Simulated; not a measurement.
# Hf2H4, a composed functional: a self-consistent calculation at fixed positions

Program: an electronic-structure code (development build), plane waves with its own PAW datasets. The cell is a known structure type with other elements put in, then strained and with its atoms displaced. It was generated, and needn't be a real material.

## Input

Lengths are in Å, energies in eV and positions fractional. Keys for the starting density, mixing and convergence are left out.

```yaml
crystal:
  lattice:
    - [-0.048202, 3.355302, 3.364285]
    - [3.366721, -0.004387, 3.320471]
    - [3.420963, 3.365729, -0.058629]
  atoms:
    - { symbol: Hf, position: [0.985774, 0.97419, 0.025476] }
    - { symbol: Hf, position: [0.244592, 0.257579, 0.230501] }
    - { symbol: H, position: [0.6065, 0.601896, 0.691751] }
    - { symbol: H, position: [0.090005, 0.619637, 0.647589] }
    - { symbol: H, position: [0.598627, 0.636634, 0.086494] }
    - { symbol: H, position: [0.667009, 0.121523, 0.610856] }
kpoints:
  mp_grid: { grid: [5, 5, 5], shift: [0.5, 0.5, 0.5] }
magnetization:
  spin_polarized: false
scf:
  occupations: { method: fermi_dirac, width: 0.0974 }
  lower_state_search: "off"
hamiltonian:
  pseudopotentials: { kind: paw }
  xc: { exchange: { b88: 0.38, rpbe: 0.62 }, correlation: lda }
basis:
  ecutwfc: 420
```

## Result

- Free energy: -31712.9905 eV per cell, -5285.4984 eV per atom (its zero depends on the PAW datasets)
- Energy extrapolated to zero smearing: -31712.8959 eV per cell
- Valence electrons: 56
- k-points at the start of the run: 63
- Spin: not polarised

Electrons near each atom are the smooth valence density's integral over a sphere (radii in Å: Hf 1.40, H 0.66). The spheres may overlap, only waves up to 11 Å⁻¹ are summed, and the values aren't ionic charges.

| Atom | Electrons |
|---|---|
| Hf 1 | 23.91 |
| Hf 2 | 23.91 |
| H 3 | 0.55 |
| H 4 | 0.55 |
| H 5 | 0.54 |
| H 6 | 0.55 |

Long-wave Fourier components of the smooth valence density, as its integral over the cell times exp(-iG·r), in electrons:

| h k l | d, Å | Re | Im |
|---|---|---|---|
| 0 0 1 | 3.954 | 21.7 | -21.7 |
| 1 0 0 | 3.938 | 19.7 | -17.0 |
| 0 1 0 | 3.871 | 17.5 | -15.6 |
| 1 1 1 | 3.865 | 16.8 | 20.3 |
| 0 1 1 | 3.417 | -0.42 | -1.36 |
| 1 1 0 | 3.370 | -0.30 | 4.91 |
| 1 0 1 | 3.363 | -0.51 | -4.27 |
| 1 0 -1 | 2.437 | 29.2 | 2.25 |
| 1 1 2 | 2.399 | 29.2 | 2.33 |
| 1 -1 0 | 2.395 | 29.1 | 0.37 |
| 0 1 -1 | 2.386 | 28.2 | 2.78 |
| 2 1 1 | 2.375 | 28.5 | 4.53 |
| 1 2 1 | 2.364 | 28.3 | 4.79 |
| 0 1 2 | 2.074 | 10.8 | 10.7 |

This state isn't known to be the ground state.
